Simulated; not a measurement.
# Ag2Ge2Ca, r2SCAN: a self-consistent calculation at fixed positions

Program: an electronic-structure code (development build), plane waves with its own PAW datasets. The cell is strained, with displaced atoms. It was generated, and needn't be a real material.

## Input

Lengths are in Å, energies in eV and positions fractional. Keys for the starting density, mixing and convergence are left out.

```yaml
crystal:
  lattice:
    - [0.034085, 4.124704, -0.01116]
    - [4.50758, 0.034085, -0.038488]
    - [2.31941, 2.09348, -5.501626]
  atoms:
    - { symbol: Ag, position: [0.768334, 0.27794, 0.468363] }
    - { symbol: Ag, position: [0.261612, 0.769504, 0.493781] }
    - { symbol: Ge, position: [0.38195, 0.38926, 0.207597] }
    - { symbol: Ge, position: [0.630817, 0.602488, 0.783744] }
    - { symbol: Ca, position: [0.977341, 0.024861, 0.03511] }
kpoints:
  mp_grid: { grid: [5, 4, 4], shift: [0.0, 0.0, 0.0] }
magnetization:
  spin_polarized: false
scf:
  occupations: { method: fermi_dirac }
  lower_state_search: "off"
hamiltonian:
  pseudopotentials: { kind: paw }
  xc: r2scan
basis:
  ecutwfc: 500
```

## Result

- Free energy: -25636.5495 eV per cell, -5127.3099 eV per atom (its zero depends on the PAW datasets)
- Energy extrapolated to zero smearing: -25636.5223 eV per cell
- Valence electrons: 76
- k-points at the start of the run: 42
- Spin: not polarised

Electrons near each atom are the smooth valence density's integral over a sphere (radii in Å: Ag 1.40, Ge 1.40, Ca 1.40). The spheres may overlap, only waves up to 11 Å⁻¹ are summed, and the values aren't ionic charges.

| Atom | Electrons |
|---|---|
| Ag 1 | 18.18 |
| Ag 2 | 18.18 |
| Ge 3 | 13.21 |
| Ge 4 | 13.05 |
| Ca 5 | 8.39 |

Long-wave Fourier components of the smooth valence density, as its integral over the cell times exp(-iG·r), in electrons:

| h k l | d, Å | Re | Im |
|---|---|---|---|
| 0 0 1 | 5.476 | -19.3 | -5.54 |
| 0 1 1 | 4.193 | -13.0 | -3.52 |
| 0 1 0 | 4.142 | -11.7 | -1.44 |
| 1 0 1 | 3.866 | -10.4 | -0.23 |
| 1 0 0 | 3.853 | -8.35 | 1.52 |
| 1 1 1 | 3.067 | -0.53 | 2.13 |
| 1 -1 0 | 3.019 | -0.80 | -1.03 |
| 0 1 2 | 2.861 | 15.3 | -2.11 |
| 0 1 -1 | 2.813 | 15.5 | -0.36 |
| 1 0 2 | 2.740 | 7.26 | -1.91 |
| 0 0 2 | 2.738 | 10.9 | 2.37 |
| 1 0 -1 | 2.727 | 11.9 | 1.70 |
| 1 1 2 | 2.694 | 33.9 | -2.09 |
| 1 1 0 | 2.658 | 29.4 | -5.62 |

This state isn't known to be the ground state.
